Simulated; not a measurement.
# Cr4O6, PBEsol: a self-consistent calculation at fixed positions

Program: an electronic-structure code (development build), plane waves with its own PAW datasets. The cell matches entry 1011067 of the Crystallography Open Database, at 1.000 times its volume per atom.

## Input

Lengths are in Å, energies in eV and positions fractional. Keys for the starting density, mixing and convergence are left out.

```yaml
crystal:
  lattice:
    - [5.35, 0.0, 0.0]
    - [3.06863, 4.38246, 0.0]
    - [3.06863, 1.59743, 4.08096]
  atoms:
    - { symbol: Cr, position: [0.1, 0.1, 0.1] }
    - { symbol: Cr, position: [0.4, 0.4, 0.4] }
    - { symbol: Cr, position: [0.9, 0.9, 0.9] }
    - { symbol: Cr, position: [0.6, 0.6, 0.6] }
    - { symbol: O, position: [0.7, 0.8, 0.25] }
    - { symbol: O, position: [0.25, 0.7, 0.8] }
    - { symbol: O, position: [0.8, 0.25, 0.7] }
    - { symbol: O, position: [0.3, 0.2, 0.75] }
    - { symbol: O, position: [0.75, 0.3, 0.2] }
    - { symbol: O, position: [0.2, 0.75, 0.3] }
kpoints:
  mp_grid: { grid: [5, 5, 5], shift: [0.5, 0.5, 0.5] }
magnetization:
  spin_polarized: false
scf:
  occupations: { method: fermi_dirac }
  lower_state_search: "off"
hamiltonian:
  pseudopotentials: { kind: paw }
  xc: pbesol
basis:
  ecutwfc: 420
```

## Result

- Free energy: -16737.5037 eV per cell, -1673.7504 eV per atom (its zero depends on the PAW datasets)
- Energy extrapolated to zero smearing: -16737.3915 eV per cell
- Valence electrons: 92
- k-points at the start of the run: 19
- Spin: not polarised

Electrons near each atom are the smooth valence density's integral over a sphere (radii in Å: Cr 1.40, O 0.95). The spheres may overlap, only waves up to 11 Å⁻¹ are summed, and the values aren't ionic charges.

| Atom | Electrons |
|---|---|
| Cr 1 | 18.84 |
| Cr 2 | 18.84 |
| Cr 3 | 18.84 |
| Cr 4 | 18.84 |
| O 5 | 6.53 |
| O 6 | 6.53 |
| O 7 | 6.53 |
| O 8 | 6.53 |
| O 9 | 6.53 |
| O 10 | 6.53 |

Long-wave Fourier components of the smooth valence density, as its integral over the cell times exp(-iG·r), in electrons:

| h k l | d, Å | Re | Im |
|---|---|---|---|
| 0 1 1 | 3.620 | 21.8 | 0.00 |
| 1 0 1 | 3.620 | 21.8 | 0.00 |
| 1 1 0 | 3.620 | 21.8 | 0.00 |
| 1 2 1 | 2.659 | -35.1 | 0.00 |
| 1 1 2 | 2.659 | -35.1 | 0.00 |
| 2 1 1 | 2.659 | -35.1 | 0.00 |
| 1 0 -1 | 2.470 | 24.6 | 0.00 |
| 1 -1 0 | 2.470 | 24.6 | 0.00 |
| 0 1 -1 | 2.470 | 24.6 | 0.00 |
| 2 2 2 | 2.263 | -45.4 | 0.00 |
| 0 1 2 | 2.168 | -8.19 | 0.00 |
| 0 2 1 | 2.168 | 8.19 | 0.00 |
| 1 0 2 | 2.168 | 8.19 | 0.00 |
| 1 2 0 | 2.168 | -8.19 | 0.00 |

This state isn't known to be the ground state.
